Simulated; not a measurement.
# Co6Mo2, LDA with spin-orbit coupling: a self-consistent calculation at fixed positions

Program: an electronic-structure code (development build), plane waves with its own PAW datasets. The cell is a known structure type with other elements put in, at an estimated volume. It was generated, and needn't be a real material.

## Input

Lengths are in Å, energies in eV and positions fractional. Keys for the starting density, mixing and convergence are left out.

```yaml
crystal:
  lattice:
    - [2.545294, 4.408578, 0.0]
    - [-2.545294, 4.408578, 0.0]
    - [0.0, 0.0, 4.096332]
  atoms:
    - { symbol: Co, position: [0.833, 0.833, 0.25] }
    - { symbol: Co, position: [0.167, 0.666, 0.75] }
    - { symbol: Co, position: [0.334, 0.833, 0.25] }
    - { symbol: Co, position: [0.167, 0.167, 0.75] }
    - { symbol: Co, position: [0.833, 0.334, 0.25] }
    - { symbol: Co, position: [0.666, 0.167, 0.75] }
    - { symbol: Mo, position: [0.3333, 0.3334, 0.25] }
    - { symbol: Mo, position: [0.6666, 0.6667, 0.75] }
kpoints:
  mp_grid: { grid: [4, 4, 5], shift: [0.0, 0.0, 0.5] }
magnetization:
  noncollinear: true
  spin_orbit: true
scf:
  occupations: { method: fermi_dirac }
hamiltonian:
  pseudopotentials: { kind: paw_fr }
  xc: lda
basis:
  ecutwfc: 420
```

## Result

- Free energy: -40067.0195 eV per cell, -5008.3774 eV per atom (its zero depends on the PAW datasets)
- Energy extrapolated to zero smearing: -40066.8743 eV per cell
- Valence electrons: 130
- k-points at the start of the run: 21
- Spin: spinor wavefunctions, with every site's spin moment under 0.01 μB

Electrons near each atom are the smooth valence density's integral over a sphere (radii in Å: Co 1.39, Mo 1.40). The spheres may overlap, only waves up to 11 Å⁻¹ are summed, and the values aren't ionic charges.

| Atom | Electrons |
|---|---|
| Co 1 | 17.25 |
| Co 2 | 17.24 |
| Co 3 | 17.24 |
| Co 4 | 17.25 |
| Co 5 | 17.24 |
| Co 6 | 17.24 |
| Mo 7 | 13.06 |
| Mo 8 | 13.06 |

Long-wave Fourier components of the smooth valence density, as its integral over the cell times exp(-iG·r), in electrons:

| h k l | d, Å | Re | Im |
|---|---|---|---|
| 0 1 0 | 4.409 | 4.03 | 0.00 |
| 1 0 0 | 4.409 | 4.03 | 0.00 |
| 1 1 0 | 4.409 | 4.03 | 0.00 |
| 0 1 1 | 3.001 | 8.68 | 0.00 |
| 0 1 -1 | 3.001 | -8.68 | 0.00 |
| 1 0 1 | 3.001 | 8.68 | 0.00 |
| 1 0 -1 | 3.001 | -8.68 | 0.00 |
| 1 1 1 | 3.001 | -8.67 | 0.00 |
| 1 1 -1 | 3.001 | 8.67 | 0.00 |
| 1 -1 0 | 2.545 | -10.3 | 0.01 |
| 1 2 0 | 2.545 | -10.3 | 0.00 |
| 2 1 0 | 2.545 | -10.3 | 0.00 |
| 0 2 0 | 2.204 | -36.1 | 0.00 |
| 2 0 0 | 2.204 | -36.1 | 0.00 |

This state isn't known to be the ground state.
